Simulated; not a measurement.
# Y2Nb2O8, PBE: a self-consistent calculation at fixed positions

Program: an electronic-structure code (development build), plane waves with its own PAW datasets. The cell matches entry 9011435 of the Crystallography Open Database, at 0.981 times its volume per atom.

## Input

Lengths are in Å, energies in eV and positions fractional. Keys for the starting density, mixing and convergence are left out.

```yaml
crystal:
  lattice:
    - [-0.153751, 5.465244, 3.506732]
    - [3.645, 0.0, 3.506732]
    - [3.952501, 0.0, -3.506732]
  atoms:
    - { symbol: "Y", position: [0.7526, 0.6237, 0.1263] }
    - { symbol: "Y", position: [0.2474, 0.3763, 0.8737] }
    - { symbol: Nb, position: [0.7156, 0.1422, 0.6078] }
    - { symbol: Nb, position: [0.2844, 0.8578, 0.3922] }
    - { symbol: O, position: [0.5636, 0.4299, 0.779] }
    - { symbol: O, position: [0.5636, 0.0065, 0.2846] }
    - { symbol: O, position: [0.4364, 0.5701, 0.221] }
    - { symbol: O, position: [0.4364, 0.9935, 0.7154] }
    - { symbol: O, position: [0.9198, 0.2878, 0.5543] }
    - { symbol: O, position: [0.9198, 0.7924, 0.8655] }
    - { symbol: O, position: [0.0802, 0.7122, 0.4457] }
    - { symbol: O, position: [0.0802, 0.2076, 0.1345] }
kpoints:
  mp_grid: { grid: [4, 4, 4], shift: [0.0, 0.5, 0.5] }
magnetization:
  spin_polarized: false
scf:
  occupations: { method: gaussian, width: 0.0164 }
  lower_state_search: "off"
hamiltonian:
  pseudopotentials: { kind: paw }
  xc: pbe
basis:
  ecutwfc: 420
```

## Result

- Free energy: -21359.5582 eV per cell, -1779.9632 eV per atom (its zero depends on the PAW datasets)
- Energy extrapolated to zero smearing: -21359.5582 eV per cell
- Valence electrons: 96
- k-points at the start of the run: 20
- Spin: not polarised

Electrons near each atom are the smooth valence density's integral over a sphere (radii in Å: Y 1.40, Nb 1.40, O 0.95). The spheres may overlap, only waves up to 11 Å⁻¹ are summed, and the values aren't ionic charges.

| Atom | Electrons |
|---|---|
| Y 1 | 8.95 |
| Y 2 | 8.95 |
| Nb 3 | 12.35 |
| Nb 4 | 12.35 |
| O 5 | 5.78 |
| O 6 | 5.78 |
| O 7 | 5.78 |
| O 8 | 5.78 |
| O 9 | 5.80 |
| O 10 | 5.80 |
| O 11 | 5.80 |
| O 12 | 5.80 |

Long-wave Fourier components of the smooth valence density, as its integral over the cell times exp(-iG·r), in electrons:

| h k l | d, Å | Re | Im |
|---|---|---|---|
| 1 0 0 | 5.465 | -5.11 | 0.00 |
| 0 0 1 | 4.745 | -7.37 | 0.00 |
| 1 0 -1 | 4.745 | 7.37 | 0.00 |
| 0 1 0 | 4.579 | 2.20 | 0.00 |
| 1 1 0 | 4.579 | 2.20 | 0.00 |
| 1 1 1 | 3.117 | -25.0 | 0.00 |
| 1 -1 -1 | 3.117 | 25.0 | 0.00 |
| 1 0 1 | 2.997 | -5.08 | 0.00 |
| 2 0 -1 | 2.997 | 5.08 | 0.00 |
| 1 -1 0 | 2.953 | -6.73 | 0.00 |
| 2 1 0 | 2.953 | -6.73 | 0.00 |
| 0 1 -1 | 2.951 | -22.8 | 0.00 |
| 2 1 -1 | 2.951 | 22.8 | 0.00 |
| 2 0 0 | 2.733 | 0.53 | 0.00 |

This state isn't known to be the ground state.
